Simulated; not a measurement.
# Sn2Ho, r2SCAN: a self-consistent calculation at fixed positions

Program: an electronic-structure code (development build), plane waves with its own PAW datasets. The cell is a known structure type with other elements put in, then strained and with its atoms displaced. It was generated, and needn't be a real material.

## Input

Lengths are in Å, energies in eV and positions fractional. Keys for the starting density, mixing and convergence are left out.

```yaml
crystal:
  lattice:
    - [2.117249, 3.738923, -0.00013]
    - [-2.098207, 3.72793, -0.008181]
    - [0.008664, -0.005164, 4.56915]
  atoms:
    - { symbol: Sn, position: [0.335756, 0.334332, 0.507342] }
    - { symbol: Sn, position: [0.664461, 0.668241, 0.511133] }
    - { symbol: Ho, position: [0.003697, 0.033541, 0.991263] }
kpoints:
  mp_grid: { grid: [5, 5, 4], shift: [0.5, 0.5, 0.0] }
magnetization:
  spin_polarized: false
scf:
  occupations: { method: fermi_dirac }
  lower_state_search: standard
hamiltonian:
  pseudopotentials: { kind: paw }
  xc: r2scan
basis:
  ecutwfc: 500
```

## Result

- Free energy: -23404.4098 eV per cell, -7801.4699 eV per atom (its zero depends on the PAW datasets)
- Energy extrapolated to zero smearing: -23404.2278 eV per cell
- Valence electrons: 49
- k-points at the start of the run: 51
- Spin: not polarised

Electrons near each atom are the smooth valence density's integral over a sphere (radii in Å: Sn 1.40, Ho 1.40). The spheres may overlap, only waves up to 11 Å⁻¹ are summed, and the values aren't ionic charges.

| Atom | Electrons |
|---|---|
| Sn 1 | 12.80 |
| Sn 2 | 12.81 |
| Ho 3 | 18.94 |

Long-wave Fourier components of the smooth valence density, as the integral over the cell of the density times exp(-iG·r), in electrons:

| h k l | d, Å | Re | Im |
|---|---|---|---|
| 0 0 1 | 4.569 | -4.60 | 2.19 |
| 1 1 0 | 3.733 | 5.54 | -3.52 |
| 1 0 0 | 3.679 | 5.48 | -0.35 |
| 0 1 0 | 3.663 | 5.40 | -3.14 |
| 1 1 -1 | 2.894 | 20.2 | -3.41 |
| 1 1 1 | 2.888 | 20.9 | -2.87 |
| 1 0 1 | 2.869 | 21.0 | -0.04 |
| 0 1 -1 | 2.864 | 20.6 | -3.06 |
| 1 0 -1 | 2.862 | 21.2 | -0.56 |
| 0 1 1 | 2.852 | 20.5 | -2.53 |
| 0 0 2 | 2.285 | 23.0 | -0.22 |
| 2 1 0 | 2.148 | 21.4 | -2.72 |
| 1 2 0 | 2.138 | 20.6 | -4.59 |
| 1 -1 0 | 2.108 | 21.0 | 1.96 |

This state isn't known to be the ground state. Spin polarisation was switched off, and a magnetic state may lie much lower.
